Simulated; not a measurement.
# Hg4Tm2, PBE: a self-consistent calculation at fixed positions

Program: an electronic-structure code (development build), plane waves with its own PAW datasets. The cell is a known structure type with other elements put in, then strained and with its atoms displaced. It was generated, and needn't be a real material.

## Input

Lengths are in Å, energies in eV and positions fractional. Keys for the starting density, mixing and convergence are left out.

```yaml
crystal:
  lattice:
    - [-0.03557, 4.139158, 4.138831]
    - [4.158846, -0.025204, 4.128466]
    - [4.137887, 4.107833, -0.004245]
  atoms:
    - { symbol: Hg, position: [0.635721, 0.619808, 0.644405] }
    - { symbol: Hg, position: [0.121138, 0.679755, 0.629814] }
    - { symbol: Hg, position: [0.638304, 0.590725, 0.082812] }
    - { symbol: Hg, position: [0.634225, 0.129203, 0.628803] }
    - { symbol: Tm, position: [0.075398, 0.996878, 0.97011] }
    - { symbol: Tm, position: [0.18501, 0.23661, 0.315565] }
kpoints:
  mp_grid: { grid: [4, 4, 4], shift: [0.0, 0.5, 0.5] }
magnetization:
  spin_polarized: false
scf:
  occupations: { method: fermi_dirac }
  lower_state_search: "off"
hamiltonian:
  pseudopotentials: { kind: paw }
  xc: pbe
basis:
  ecutwfc: 420
```

## Result

- Free energy: -81077.0963 eV per cell, -13512.8494 eV per atom (its zero depends on the PAW datasets)
- Energy extrapolated to zero smearing: -81076.7193 eV per cell
- Valence electrons: 126
- k-points at the start of the run: 32
- Spin: not polarised

Electrons near each atom are the smooth valence density's integral over a sphere (radii in Å: Hg 1.40, Tm 1.40). The spheres may overlap, only waves up to 11 Å⁻¹ are summed, and the values aren't ionic charges.

| Atom | Electrons |
|---|---|
| Hg 1 | 18.79 |
| Hg 2 | 18.73 |
| Hg 3 | 18.77 |
| Hg 4 | 18.72 |
| Tm 5 | 20.88 |
| Tm 6 | 20.88 |

Long-wave Fourier components of the smooth valence density, as its integral over the cell times exp(-iG·r), in electrons:

| h k l | d, Å | Re | Im |
|---|---|---|---|
| 1 0 0 | 4.817 | 4.40 | -0.69 |
| 0 1 0 | 4.801 | -0.60 | 4.17 |
| 0 0 1 | 4.769 | -7.28 | 14.5 |
| 1 1 1 | 4.762 | -3.60 | -8.58 |
| 0 1 1 | 4.166 | -12.8 | 9.12 |
| 1 0 1 | 4.136 | -7.58 | -5.04 |
| 1 1 0 | 4.136 | 8.01 | -17.5 |
| 1 -1 0 | 2.955 | 28.8 | -11.4 |
| 1 0 -1 | 2.940 | 23.6 | 5.60 |
| 1 2 1 | 2.930 | 25.5 | 1.12 |
| 2 1 1 | 2.927 | 25.3 | 5.24 |
| 0 1 -1 | 2.922 | 28.2 | 3.51 |
| 1 1 2 | 2.915 | 32.2 | -16.6 |
| 1 -1 -1 | 2.521 | 15.9 | 13.5 |

This state isn't known to be the ground state.
